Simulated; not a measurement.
# HfF6Rb2, a composed functional: a self-consistent calculation at fixed positions

Program: an electronic-structure code (development build), plane waves with its own PAW datasets. The cell is strained, with displaced atoms. It was generated, and needn't be a real material.

## Input

Lengths are in Å, energies in eV and positions fractional. Keys for the starting density, mixing and convergence are left out.

```yaml
crystal:
  lattice:
    - [6.305854, -0.006113, 0.003523]
    - [-3.158221, 5.25354, 0.037981]
    - [0.002765, 0.036023, 4.906782]
  atoms:
    - { symbol: Hf, position: [0.000244, 0.005775, 0.002092] }
    - { symbol: F, position: [0.155262, 0.822673, 0.213397] }
    - { symbol: F, position: [0.168494, 0.342158, 0.203137] }
    - { symbol: F, position: [0.67284, 0.835096, 0.201361] }
    - { symbol: F, position: [0.836217, 0.168311, 0.798436] }
    - { symbol: F, position: [0.335837, 0.169318, 0.801743] }
    - { symbol: F, position: [0.838004, 0.668744, 0.797021] }
    - { symbol: Rb, position: [0.33, 0.66748, 0.692279] }
    - { symbol: Rb, position: [0.667175, 0.329142, 0.301767] }
kpoints:
  mp_grid: { grid: [4, 4, 4], shift: [0.5, 0.0, 0.0] }
magnetization:
  spin_polarized: false
scf:
  occupations: { method: fermi_dirac }
  lower_state_search: "off"
hamiltonian:
  pseudopotentials: { kind: paw }
  xc: { exchange: { rpbe: 0.65, slater: 0.35 }, correlation: pbe }
basis:
  ecutwfc: 420
```

## Result

- Free energy: -26882.1453 eV per cell, -2986.9050 eV per atom (its zero depends on the PAW datasets)
- Energy extrapolated to zero smearing: -26882.1453 eV per cell
- Valence electrons: 86
- k-points at the start of the run: 32
- Spin: not polarised

Electrons near each atom are the smooth valence density's integral over a sphere (radii in Å: Hf 1.40, F 0.96, Rb 1.40). The spheres may overlap, only waves up to 11 Å⁻¹ are summed, and the values aren't ionic charges.

| Atom | Electrons |
|---|---|
| Hf 1 | 24.32 |
| F 2 | 6.70 |
| F 3 | 6.71 |
| F 4 | 6.72 |
| F 5 | 6.72 |
| F 6 | 6.71 |
| F 7 | 6.71 |
| Rb 8 | 7.45 |
| Rb 9 | 7.45 |

Long-wave Fourier components of the smooth valence density, as its integral over the cell times exp(-iG·r), in electrons:

| h k l | d, Å | Re | Im |
|---|---|---|---|
| 1 -1 0 | 5.411 | 21.5 | 0.75 |
| 1 0 0 | 5.401 | 22.8 | 0.12 |
| 0 1 0 | 5.250 | 21.3 | -0.52 |
| 0 0 1 | 4.906 | 28.5 | -0.54 |
| 1 0 1 | 3.647 | 21.3 | -0.06 |
| 1 -1 -1 | 3.647 | 21.4 | 0.91 |
| 1 -1 1 | 3.623 | 24.6 | 0.66 |
| 1 0 -1 | 3.616 | 23.7 | 1.00 |
| 0 1 1 | 3.612 | 24.2 | -1.13 |
| 0 1 -1 | 3.558 | 20.2 | -1.32 |
| 2 -1 0 | 3.153 | 15.3 | 0.76 |
| 1 -2 0 | 3.063 | 14.9 | 0.94 |
| 1 1 0 | 3.058 | 14.8 | 1.19 |
| 2 -2 0 | 2.705 | -3.16 | 1.13 |

This state isn't known to be the ground state.
